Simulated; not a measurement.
# Ru3B2Ce, r2SCAN: a self-consistent calculation at fixed positions

Program: an electronic-structure code (development build), plane waves with its own PAW datasets. The cell is strained, with displaced atoms. It was generated, and needn't be a real material.

## Input

Lengths are in Å, energies in eV and positions fractional. Keys for the starting density, mixing and convergence are left out.

```yaml
crystal:
  lattice:
    - [5.43304426, -0.07042175, 0.06881182]
    - [-2.77750912, 4.63984296, -0.01223563]
    - [0.03723831, 0.01385376, 2.98930252]
  atoms:
    - { symbol: Ru, position: [0.5009456, 0.00502869, 0.51767546] }
    - { symbol: Ru, position: [0.51162576, 0.52861476, 0.47769535] }
    - { symbol: Ru, position: [0.99826007, 0.48370951, 0.49039794] }
    - { symbol: B, position: [0.32637699, 0.65627442, 0.00939092] }
    - { symbol: B, position: [0.66773515, 0.3364446, 0.9931805] }
    - { symbol: Ce, position: [0.01753996, 0.01049594, 0.02075076] }
kpoints:
  mp_grid: { grid: [4, 4, 6], shift: [0.5, 0.0, 0.5] }
magnetization:
  spin_polarized: false
scf:
  occupations: { method: fermi_dirac }
  lower_state_search: standard
hamiltonian:
  pseudopotentials: { kind: paw }
  xc: r2scan
basis:
  ecutwfc: 500
```

## Result

- Free energy: -24577.7652 eV per cell, -4096.2942 eV per atom (its zero depends on the PAW datasets)
- Energy extrapolated to zero smearing: -24577.6989 eV per cell
- Valence electrons: 66
- k-points at the start of the run: 48
- Spin: not polarised

Electrons near each atom are the smooth valence density's integral over a sphere (radii in Å: Ru 1.40, B 1.15, Ce 1.40). The spheres may overlap, only waves up to 11 Å⁻¹ are summed, and the values aren't ionic charges.

| Atom | Electrons |
|---|---|
| Ru 1 | 15.75 |
| Ru 2 | 15.75 |
| Ru 3 | 15.80 |
| B 4 | 3.40 |
| B 5 | 3.29 |
| Ce 6 | 9.56 |

Long-wave Fourier components of the smooth valence density, as its integral over the cell times exp(-iG·r), in electrons:

| h k l | d, Å | Re | Im |
|---|---|---|---|
| 1 -1 0 | 4.732 | -7.17 | 1.89 |
| 1 0 0 | 4.624 | -7.13 | 0.24 |
| 0 1 0 | 4.603 | -7.09 | 0.01 |
| 0 0 1 | 2.989 | -21.5 | -1.50 |
| 2 -1 0 | 2.715 | -2.90 | 0.03 |
| 1 -2 0 | 2.702 | -2.68 | -4.67 |
| 1 1 0 | 2.642 | -3.24 | -3.27 |
| 1 -1 1 | 2.546 | 10.6 | -3.52 |
| 1 0 1 | 2.541 | 10.1 | -1.77 |
| 0 1 1 | 2.518 | 10.1 | 1.53 |
| 1 -1 -1 | 2.508 | 9.84 | 0.43 |
| 0 1 -1 | 2.495 | 9.46 | -2.66 |
| 1 0 -1 | 2.480 | 9.85 | -0.41 |
| 2 -2 0 | 2.366 | 23.6 | 0.43 |

This state isn't known to be the ground state.
